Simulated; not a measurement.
# Cu2C4N4S4, a composed functional +U: a self-consistent calculation at fixed positions

Program: an electronic-structure code (development build), plane waves with its own PAW datasets. The cell is a slab in vacuum. It was generated, and needn't be a real material.

## Input

Lengths are in Å, energies in eV and positions fractional. Keys for the starting density, mixing and convergence are left out.

```yaml
crystal:
  lattice:
    - [5.511269, 0.0, 0.0]
    - [1.223304, 6.102871, 0.0]
    - [0.0, 0.0, 24.18245033]
  atoms:
    - { symbol: Cu, position: [0.154712, 0.020335, 0.45594387], spin: 0.7 }
    - { symbol: Cu, position: [0.374622, 0.038354, 0.61263815], spin: 0.7 }
    - { symbol: C, position: [0.720735, 0.816723, 0.49145931] }
    - { symbol: C, position: [0.951175, 0.828278, 0.64850543] }
    - { symbol: C, position: [0.6011, 0.228237, 0.42470377] }
    - { symbol: C, position: [0.816346, 0.254519, 0.5775226] }
    - { symbol: "N", position: [0.403113, 0.173357, 0.43226765] }
    - { symbol: "N", position: [0.636881, 0.198158, 0.5892576] }
    - { symbol: "N", position: [0.911311, 0.858588, 0.48063053] }
    - { symbol: "N", position: [0.14293, 0.889859, 0.63631141] }
    - { symbol: S, position: [0.235283, 0.721406, 0.35149457] }
    - { symbol: S, position: [0.464906, 0.740357, 0.50764039] }
    - { symbol: S, position: [0.867411, 0.288532, 0.40407439] }
    - { symbol: S, position: [0.08452, 0.316811, 0.56065558] }
  symmetry: { detect: false, time_reversal: true }
kpoints:
  mp_grid: { grid: [4, 3, 1], shift: [0.5, 0.0, 0.0] }
magnetization:
  spin_polarized: true
scf:
  occupations: { method: fermi_dirac }
hamiltonian:
  pseudopotentials: { kind: paw }
  xc: { exchange: slater, correlation: pbe }
  hubbard:
    projectors: all-electron-ortho-atomic
    sites: [{ species: Cu, l: d, u_eff: 2.61 }]
efield:
  axis: 3
  dipole_correction: true
basis:
  ecutwfc: 420
```

## Result

- Free energy: -18864.4285 eV per cell, -1347.4592 eV per atom (its zero depends on the PAW datasets)
- Energy extrapolated to zero smearing: -18864.2750 eV per cell
- Valence electrons: 98
- k-points at the start of the run: 6
- Spin: collinear
- Total spin moment of the cell: about 3.4 μB

Electrons near each atom are the smooth valence density's integral over a sphere (radii in Å: Cu 1.40, C 1.06, N 1.02, S 1.32). The spheres may overlap, only waves up to 11 Å⁻¹ are summed, and the values aren't ionic charges. The spin moments are the program's own, from other spheres that don't overlap.

| Atom | Electrons | Spin moment, μB |
|---|---|---|
| Cu 1 | 18.79 | 0.30 |
| Cu 2 | 18.72 | 0.31 |
| C 3 | 4.88 | 0.00 |
| C 4 | 4.14 | 0.02 |
| C 5 | 4.59 | 0.00 |
| C 6 | 4.88 | 0.00 |
| N 7 | 5.19 | 0.04 |
| N 8 | 5.33 | 0.03 |
| N 9 | 5.32 | 0.04 |
| N 10 | 5.23 | 0.02 |
| S 11 | 4.69 | 1.54 |
| S 12 | 5.55 | 0.05 |
| S 13 | 5.49 | 0.05 |
| S 14 | 5.51 | 0.06 |

Long-wave Fourier components of the smooth valence density, as the integral over the cell of the density times exp(-iG·r), in electrons:

| h k l | d, Å | Re | Im |
|---|---|---|---|
| 0 0 1 | 24.183 | -82.6 | 8.30 |
| 0 0 2 | 12.091 | 45.2 | -10.1 |
| 0 0 3 | 8.061 | -6.26 | 2.37 |
| 0 1 0 | 6.103 | 43.4 | -8.37 |
| 0 0 4 | 6.046 | -17.1 | 12.2 |
| 0 1 1 | 5.917 | -35.7 | 18.5 |
| 0 1 -1 | 5.917 | -38.1 | -1.45 |
| 0 1 2 | 5.448 | 18.8 | -18.3 |
| 0 1 -2 | 5.448 | 22.5 | 4.34 |
| 1 0 0 | 5.404 | 1.93 | -22.0 |
| 1 0 1 | 5.274 | 0.08 | 11.8 |
| 1 0 -1 | 5.274 | -4.20 | 22.5 |
| 1 0 2 | 4.934 | 0.47 | 3.69 |
| 1 0 -2 | 4.934 | 5.70 | -15.6 |

This state isn't known to be the ground state.
